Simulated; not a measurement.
# Mo6Fe2C4, r2SCAN: a self-consistent calculation at fixed positions

Program: an electronic-structure code (development build), plane waves with its own PAW datasets. The cell is a known structure type with other elements put in, then strained and with its atoms displaced. It was generated, and needn't be a real material.

## Input

Lengths are in Å, energies in eV and positions fractional. Keys for the starting density, mixing and convergence are left out.

```yaml
crystal:
  lattice:
    - [3.00202, -0.03647, -0.036098]
    - [-1.532594, 2.637987, 0.080146]
    - [-0.223544, 0.444038, 18.416015]
  atoms:
    - { symbol: Mo, position: [0.651894, 0.331401, 0.640702] }
    - { symbol: Mo, position: [0.321196, 0.605434, 0.138926] }
    - { symbol: Mo, position: [0.653457, 0.314403, 0.870482] }
    - { symbol: Mo, position: [0.34078, 0.640504, 0.366326] }
    - { symbol: Mo, position: [0.980133, 0.984401, 0.497121] }
    - { symbol: Mo, position: [0.019878, 0.003696, 0.99762] }
    - { symbol: Fe, position: [0.036902, 0.052643, 0.749971] }
    - { symbol: Fe, position: [0.984322, 0.951498, 0.251513] }
    - { symbol: C, position: [0.321455, 0.601027, 0.561188] }
    - { symbol: C, position: [0.679305, 0.351595, 0.06557] }
    - { symbol: C, position: [0.343162, 0.7021, 0.925174] }
    - { symbol: C, position: [0.687942, 0.297241, 0.434922] }
kpoints:
  mp_grid: { grid: [7, 7, 1], shift: [0.0, 0.0, 0.5] }
magnetization:
  spin_polarized: false
scf:
  occupations: { method: methfessel_paxton, width: 0.0115 }
  lower_state_search: "off"
hamiltonian:
  pseudopotentials: { kind: paw }
  xc: r2scan
basis:
  ecutwfc: 500
```

## Result

- Free energy: -39778.2118 eV per cell, -3314.8510 eV per atom (its zero depends on the PAW datasets)
- Energy extrapolated to zero smearing: -39778.2118 eV per cell
- Valence electrons: 132
- k-points at the start of the run: 25
- Spin: not polarised

Electrons near each atom are the smooth valence density's integral over a sphere (radii in Å: Mo 1.40, Fe 1.40, C 1.06). The spheres may overlap, only waves up to 11 Å⁻¹ are summed, and the values aren't ionic charges.

| Atom | Electrons |
|---|---|
| Mo 1 | 12.72 |
| Mo 2 | 12.76 |
| Mo 3 | 13.28 |
| Mo 4 | 12.89 |
| Mo 5 | 13.54 |
| Mo 6 | 13.24 |
| Fe 7 | 15.55 |
| Fe 8 | 15.56 |
| C 9 | 4.11 |
| C 10 | 4.10 |
| C 11 | 4.38 |
| C 12 | 4.28 |

Long-wave Fourier components of the smooth valence density, as its integral over the cell times exp(-iG·r), in electrons:

| h k l | d, Å | Re | Im |
|---|---|---|---|
| 0 0 1 | 18.397 | 0.09 | -0.07 |
| 0 0 2 | 9.198 | -1.70 | 1.90 |
| 0 0 3 | 6.132 | 0.32 | 0.33 |
| 0 0 4 | 4.599 | 6.57 | 5.01 |
| 0 0 5 | 3.679 | -3.19 | 0.03 |
| 0 0 6 | 3.066 | -3.03 | -0.72 |
| 1 -1 0 | 2.630 | 20.0 | 0.07 |
| 0 0 7 | 2.628 | -0.10 | -1.27 |
| 1 -1 -1 | 2.620 | -12.9 | -0.22 |
| 0 1 0 | 2.617 | 13.9 | -2.92 |
| 0 1 1 | 2.608 | 19.4 | 1.19 |
| 1 -1 1 | 2.587 | 11.5 | -3.58 |
| 1 0 0 | 2.577 | 16.0 | -1.86 |
| 0 1 -1 | 2.574 | -19.0 | -3.57 |

This state isn't known to be the ground state.
